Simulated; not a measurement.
# Ga2H2Sr, PBE: a self-consistent calculation at fixed positions

Program: an electronic-structure code (development build), plane waves with its own PAW datasets. The cell is strained, with displaced atoms. It was generated, and needn't be a real material.

## Input

Lengths are in Å, energies in eV and positions fractional. Keys for the starting density, mixing and convergence are left out.

```yaml
crystal:
  lattice:
    - [2.198694, 3.832897, 0.00415]
    - [-2.187134, 3.826223, -0.00242]
    - [0.007028, 0.001068, 4.663032]
  atoms:
    - { symbol: Ga, position: [0.413299, 0.286665, 0.487685] }
    - { symbol: Ga, position: [0.706055, 0.629259, 0.523076] }
    - { symbol: H, position: [0.301857, 0.351735, 0.090524] }
    - { symbol: H, position: [0.704393, 0.663023, 0.940704] }
    - { symbol: Sr, position: [0.996431, 0.008919, 0.99954] }
kpoints:
  mp_grid: { grid: [5, 5, 4], shift: [0.5, 0.0, 0.0] }
magnetization:
  spin_polarized: false
scf:
  occupations: { method: fermi_dirac, width: 0.0113 }
  lower_state_search: "off"
hamiltonian:
  pseudopotentials: { kind: paw }
  xc: pbe
basis:
  ecutwfc: 420
```

## Result

- Free energy: -11143.6310 eV per cell, -2228.7262 eV per atom (its zero depends on the PAW datasets)
- Energy extrapolated to zero smearing: -11143.6307 eV per cell
- Valence electrons: 38
- k-points at the start of the run: 51
- Spin: not polarised

Electrons near each atom are the smooth valence density's integral over a sphere (radii in Å: Ga 1.40, H 0.66, Sr 1.40). The spheres may overlap, only waves up to 11 Å⁻¹ are summed, and the values aren't ionic charges.

| Atom | Electrons |
|---|---|
| Ga 1 | 12.13 |
| Ga 2 | 12.11 |
| H 3 | 0.63 |
| H 4 | 0.63 |
| Sr 5 | 8.05 |

Long-wave Fourier components of the smooth valence density, as its integral over the cell times exp(-iG·r), in electrons:

| h k l | d, Å | Re | Im |
|---|---|---|---|
| 0 0 1 | 4.663 | -13.4 | 0.62 |
| 1 1 0 | 3.829 | -3.54 | 0.81 |
| 1 0 0 | 3.811 | -6.11 | 4.68 |
| 0 1 0 | 3.801 | -4.41 | -2.82 |
| 1 1 1 | 2.960 | 13.4 | -1.44 |
| 1 1 -1 | 2.959 | 8.78 | -0.63 |
| 1 0 1 | 2.955 | 12.0 | -3.43 |
| 0 1 -1 | 2.950 | 14.1 | 2.77 |
| 1 0 -1 | 2.947 | 16.4 | -4.07 |
| 0 1 1 | 2.943 | 9.81 | 1.46 |
| 0 0 2 | 2.332 | 19.1 | -1.15 |
| 2 1 0 | 2.209 | 16.6 | -6.88 |
| 1 2 0 | 2.204 | 18.4 | 1.88 |
| 1 -1 0 | 2.193 | 15.5 | -8.46 |

This state isn't known to be the ground state.
